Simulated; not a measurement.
# Bi2Ag2K4, a composed functional: a self-consistent calculation at fixed positions

Program: an electronic-structure code (development build), plane waves with its own PAW datasets. The cell is strained, with displaced atoms. It was generated, and needn't be a real material.

## Input

Lengths are in Å, energies in eV and positions fractional. Keys for the starting density, mixing and convergence are left out.

```yaml
crystal:
  lattice:
    - [5.157435, 4.137695, 0.136759]
    - [5.229599, -4.228632, 0.004995]
    - [-0.084972, -0.09953, -6.337922]
  atoms:
    - { symbol: Bi, position: [0.221849, 0.777457, 0.748551] }
    - { symbol: Bi, position: [0.763368, 0.24724, 0.256857] }
    - { symbol: Ag, position: [0.503978, 0.493079, 0.040964] }
    - { symbol: Ag, position: [0.526032, 0.488063, 0.529893] }
    - { symbol: K, position: [0.684745, 0.976954, 0.732898] }
    - { symbol: K, position: [0.310455, 0.037703, 0.262358] }
    - { symbol: K, position: [0.980221, 0.641473, 0.245033] }
    - { symbol: K, position: [0.010733, 0.35132, 0.770552] }
kpoints:
  mp_grid: { grid: [3, 3, 3], shift: [0.5, 0.5, 0.0] }
magnetization:
  spin_polarized: false
scf:
  occupations: { method: fermi_dirac, width: 0.0172 }
  lower_state_search: "off"
hamiltonian:
  pseudopotentials: { kind: paw }
  xc: { exchange: b88, correlation: pbe }
basis:
  ecutwfc: 420
```

## Result

- Free energy: -46270.9273 eV per cell, -5783.8659 eV per atom (its zero depends on the PAW datasets)
- Energy extrapolated to zero smearing: -46270.9273 eV per cell
- Valence electrons: 104
- k-points at the start of the run: 14
- Spin: not polarised

Electrons near each atom are the smooth valence density's integral over a sphere (radii in Å: Bi 1.40, Ag 1.40, K 1.40). The spheres may overlap, only waves up to 11 Å⁻¹ are summed, and the values aren't ionic charges.

| Atom | Electrons |
|---|---|
| Bi 1 | 12.94 |
| Bi 2 | 13.09 |
| Ag 3 | 18.12 |
| Ag 4 | 18.04 |
| K 5 | 7.84 |
| K 6 | 7.84 |
| K 7 | 7.86 |
| K 8 | 7.85 |

Long-wave Fourier components of the smooth valence density, as the integral over the cell of the density times exp(-iG·r), in electrons:

| h k l | d, Å | Re | Im |
|---|---|---|---|
| 0 1 0 | 6.571 | -26.5 | -3.11 |
| 1 0 0 | 6.456 | -21.7 | 3.71 |
| 0 0 1 | 6.334 | -1.14 | -1.20 |
| 1 1 0 | 5.191 | 39.3 | -2.15 |
| 1 0 -1 | 4.618 | -9.50 | -4.71 |
| 0 1 1 | 4.578 | -16.0 | 3.55 |
| 0 1 -1 | 4.543 | 12.6 | -2.78 |
| 1 0 1 | 4.430 | 12.2 | -0.80 |
| 1 -1 0 | 4.181 | -0.12 | -7.45 |
| 1 1 -1 | 4.070 | 0.99 | 1.13 |
| 1 1 1 | 3.962 | -2.47 | 0.75 |
| 1 -1 -1 | 3.542 | 16.6 | 3.84 |
| 1 -1 1 | 3.439 | -15.6 | 1.37 |
| 0 2 0 | 3.285 | 17.2 | 4.75 |

This state isn't known to be the ground state.
